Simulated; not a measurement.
# F6K2Ir, PBE: a self-consistent calculation at fixed positions

Program: an electronic-structure code (development build), plane waves with its own PAW datasets. The cell is strained, with displaced atoms. It was generated, and needn't be a real material.

## Input

Lengths are in Å, energies in eV and positions fractional. Keys for the starting density, mixing and convergence are left out.

```yaml
crystal:
  lattice:
    - [5.676217, 0.032183, 0.06913]
    - [-2.810238, 4.990096, -0.010586]
    - [0.055537, 0.022244, 4.723303]
  atoms:
    - { symbol: F, position: [0.180914, 0.825066, 0.218802] }
    - { symbol: F, position: [0.11769, 0.292634, 0.18117] }
    - { symbol: F, position: [0.690696, 0.828431, 0.232784] }
    - { symbol: F, position: [0.795533, 0.169517, 0.763189] }
    - { symbol: F, position: [0.349512, 0.190993, 0.809082] }
    - { symbol: F, position: [0.843883, 0.699765, 0.771091] }
    - { symbol: K, position: [0.358949, 0.656279, 0.67972] }
    - { symbol: K, position: [0.629728, 0.308314, 0.237822] }
    - { symbol: Ir, position: [0.983919, 0.005048, 0.006591] }
kpoints:
  mp_grid: { grid: [4, 4, 4], shift: [0.0, 0.5, 0.5] }
magnetization:
  spin_polarized: false
scf:
  occupations: { method: fermi_dirac }
  lower_state_search: "off"
hamiltonian:
  pseudopotentials: { kind: paw }
  xc: pbe
basis:
  ecutwfc: 420
```

## Result

- Free energy: -19861.6625 eV per cell, -2206.8514 eV per atom (its zero depends on the PAW datasets)
- Energy extrapolated to zero smearing: -19861.5605 eV per cell
- Valence electrons: 77
- k-points at the start of the run: 32
- Spin: not polarised

Electrons near each atom are the smooth valence density's integral over a sphere (radii in Å: F 0.96, K 1.40, Ir 1.40). The spheres may overlap, only waves up to 11 Å⁻¹ are summed, and the values aren't ionic charges.

| Atom | Electrons |
|---|---|
| F 1 | 6.65 |
| F 2 | 6.97 |
| F 3 | 6.82 |
| F 4 | 6.66 |
| F 5 | 6.71 |
| F 6 | 6.75 |
| K 7 | 7.83 |
| K 8 | 7.85 |
| Ir 9 | 17.30 |

Long-wave Fourier components of the smooth valence density, as the integral over the cell of the density times exp(-iG·r), in electrons:

| h k l | d, Å | Re | Im |
|---|---|---|---|
| 0 1 0 | 5.006 | 14.9 | -1.43 |
| 1 0 0 | 4.960 | 11.0 | 3.17 |
| 1 -1 0 | 4.914 | 14.2 | 1.69 |
| 0 0 1 | 4.722 | 19.0 | -0.80 |
| 1 0 1 | 3.465 | 12.2 | -1.75 |
| 0 1 1 | 3.451 | 13.3 | -7.46 |
| 1 -1 1 | 3.432 | 13.0 | -1.18 |
| 0 1 -1 | 3.419 | 12.6 | -2.99 |
| 1 -1 -1 | 3.378 | 13.5 | -1.91 |
| 1 0 -1 | 3.377 | 14.5 | 2.87 |
| 1 1 0 | 2.891 | 9.14 | 3.61 |
| 1 -2 0 | 2.863 | 8.49 | -1.45 |
| 2 -1 0 | 2.837 | 8.01 | 4.76 |
| 0 2 0 | 2.503 | -16.5 | -1.38 |

This state isn't known to be the ground state.
